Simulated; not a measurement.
# Se4Cm2, PBE: a self-consistent calculation at fixed positions

Program: an electronic-structure code (development build), plane waves with its own PAW datasets. The cell is a known structure type with other elements put in, at an estimated volume. It was generated, and needn't be a real material.

## Input

Lengths are in Å, energies in eV and positions fractional. Keys for the starting density, mixing and convergence are left out.

```yaml
crystal:
  lattice:
    - [4.085263, 0.0, 0.0]
    - [0.0, 4.085263, 0.0]
    - [0.0, 0.0, 8.334936]
  atoms:
    - { symbol: Se, position: [0.0, 0.0, 0.0] }
    - { symbol: Se, position: [0.5, 0.5, 0.0] }
    - { symbol: Se, position: [0.5, 0.0, 0.63] }
    - { symbol: Se, position: [0.0, 0.5, 0.37] }
    - { symbol: Cm, position: [0.5, 0.0, 0.27] }
    - { symbol: Cm, position: [0.0, 0.5, 0.73] }
kpoints:
  mp_grid: { grid: [5, 5, 2], shift: [0.0, 0.0, 0.5] }
magnetization:
  spin_polarized: false
scf:
  occupations: { method: fermi_dirac }
  lower_state_search: "off"
hamiltonian:
  pseudopotentials: { kind: paw }
  xc: pbe
basis:
  ecutwfc: 420
```

## Result

- Free energy: -54264.4654 eV per cell, -9044.0776 eV per atom (its zero depends on the PAW datasets)
- Energy extrapolated to zero smearing: -54263.8286 eV per cell
- Valence electrons: 100
- k-points at the start of the run: 6
- Spin: not polarised

Electrons near each atom are the smooth valence density's integral over a sphere (radii in Å: Se 1.40, Cm 1.40). The spheres may overlap, only waves up to 11 Å⁻¹ are summed, and the values aren't ionic charges.

| Atom | Electrons |
|---|---|
| Se 1 | 14.96 |
| Se 2 | 14.96 |
| Se 3 | 15.05 |
| Se 4 | 15.05 |
| Cm 5 | 15.46 |
| Cm 6 | 15.46 |

Long-wave Fourier components of the smooth valence density, as its integral over the cell times exp(-iG·r), in electrons:

| h k l | d, Å | Re | Im |
|---|---|---|---|
| 0 0 1 | 8.335 | 5.37 | 0.00 |
| 0 0 2 | 4.168 | -0.29 | 0.00 |
| 0 1 1 | 3.668 | 0.00 | -4.95 |
| 0 1 -1 | 3.668 | 0.00 | 4.95 |
| 1 0 1 | 3.668 | 0.00 | 4.95 |
| 1 0 -1 | 3.668 | 0.00 | -4.95 |
| 0 1 2 | 2.917 | 0.00 | -16.8 |
| 0 1 -2 | 2.917 | 0.00 | 16.8 |
| 1 0 2 | 2.917 | 0.00 | 16.8 |
| 1 0 -2 | 2.917 | 0.00 | -16.8 |
| 1 1 0 | 2.889 | -18.5 | 0.00 |
| 1 -1 0 | 2.889 | -18.5 | 0.00 |
| 0 0 3 | 2.778 | 42.8 | 0.00 |
| 1 1 1 | 2.729 | 36.5 | 0.00 |

This state isn't known to be the ground state.
